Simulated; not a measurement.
# As8Pr4Ag4, a composed functional: a self-consistent calculation at fixed positions

Program: an electronic-structure code (development build), plane waves with its own PAW datasets. The cell is a crystal's, with a point defect. It was generated, and needn't be a real material.

## Input

Lengths are in Å, energies in eV and positions fractional. Keys for the starting density, mixing and convergence are left out.

```yaml
crystal:
  lattice:
    - [20.976602, -0.167571, -0.022778]
    - [-0.03194, 4.078048, 0.001817]
    - [-0.004408, 0.001844, 4.281752]
  atoms:
    - { symbol: As, position: [0.001809, 0.248447, 0.175262] }
    - { symbol: As, position: [0.492674, 0.719712, 0.686971] }
    - { symbol: As, position: [0.48565, 0.297613, 0.285922] }
    - { symbol: As, position: [0.008042, 0.797684, 0.784369] }
    - { symbol: Pr, position: [0.103099, 0.169407, 0.793517] }
    - { symbol: Ag, position: [0.380435, 0.777027, 0.209727] }
    - { symbol: Pr, position: [0.622152, 0.312178, 0.872783] }
    - { symbol: Pr, position: [0.87958, 0.812485, 0.229324] }
    - { symbol: Ag, position: [0.256913, 0.255498, 0.285704] }
    - { symbol: Ag, position: [0.238139, 0.675258, 0.695838] }
    - { symbol: Pr, position: [0.768806, 0.293886, 0.325984] }
    - { symbol: Ag, position: [0.766015, 0.766658, 0.807047] }
    - { symbol: As, position: [0.347865, 0.231612, 0.688625] }
    - { symbol: As, position: [0.161574, 0.819424, 0.275003] }
    - { symbol: As, position: [0.855454, 0.306915, 0.764952] }
    - { symbol: As, position: [0.64794, 0.712714, 0.298659] }
kpoints:
  mp_grid: { grid: [1, 5, 4], shift: [0.5, 0.0, 0.0] }
magnetization:
  spin_polarized: false
scf:
  occupations: { method: fermi_dirac }
  lower_state_search: "off"
hamiltonian:
  pseudopotentials: { kind: paw }
  xc: { exchange: { rpbe: 0.66, b88: 0.34 }, correlation: pbe }
basis:
  ecutwfc: 420
```

## Result

- Free energy: -97118.3488 eV per cell, -6069.8968 eV per atom (its zero depends on the PAW datasets)
- Energy extrapolated to zero smearing: -97117.5816 eV per cell
- Valence electrons: 248
- k-points at the start of the run: 11
- Spin: not polarised

Electrons near each atom are the smooth valence density's integral over a sphere (radii in Å: As 1.40, Pr 1.40, Ag 1.40). The spheres may overlap, only waves up to 11 Å⁻¹ are summed, and the values aren't ionic charges.

| Atom | Electrons |
|---|---|
| As 1 | 14.03 |
| As 2 | 13.82 |
| As 3 | 13.83 |
| As 4 | 14.16 |
| Pr 5 | 10.63 |
| Ag 6 | 17.86 |
| Pr 7 | 10.51 |
| Pr 8 | 10.56 |
| Ag 9 | 18.12 |
| Ag 10 | 18.11 |
| Pr 11 | 10.72 |
| Ag 12 | 18.26 |
| As 13 | 13.75 |
| As 14 | 14.13 |
| As 15 | 14.34 |
| As 16 | 14.21 |

Long-wave Fourier components of the smooth valence density, as its integral over the cell times exp(-iG·r), in electrons:

| h k l | d, Å | Re | Im |
|---|---|---|---|
| 1 0 0 | 20.975 | 0.05 | -13.2 |
| 2 0 0 | 10.487 | -21.8 | 15.0 |
| 3 0 0 | 6.992 | -2.89 | -2.61 |
| 4 0 0 | 5.244 | 22.2 | -4.39 |
| 0 0 1 | 4.282 | -2.23 | -2.64 |
| 1 0 -1 | 4.197 | 27.9 | 1.84 |
| 5 0 0 | 4.195 | 21.6 | -21.9 |
| 1 0 1 | 4.194 | 2.64 | 26.8 |
| 0 1 0 | 4.078 | -4.15 | 12.9 |
| 1 -1 0 | 4.015 | 19.2 | -2.22 |
| 1 1 0 | 3.991 | 11.3 | -13.8 |
| 2 0 -1 | 3.967 | 15.5 | 1.78 |
| 2 0 1 | 3.961 | 7.43 | -4.46 |
| 2 -1 0 | 3.821 | -5.02 | 7.53 |

This state isn't known to be the ground state.
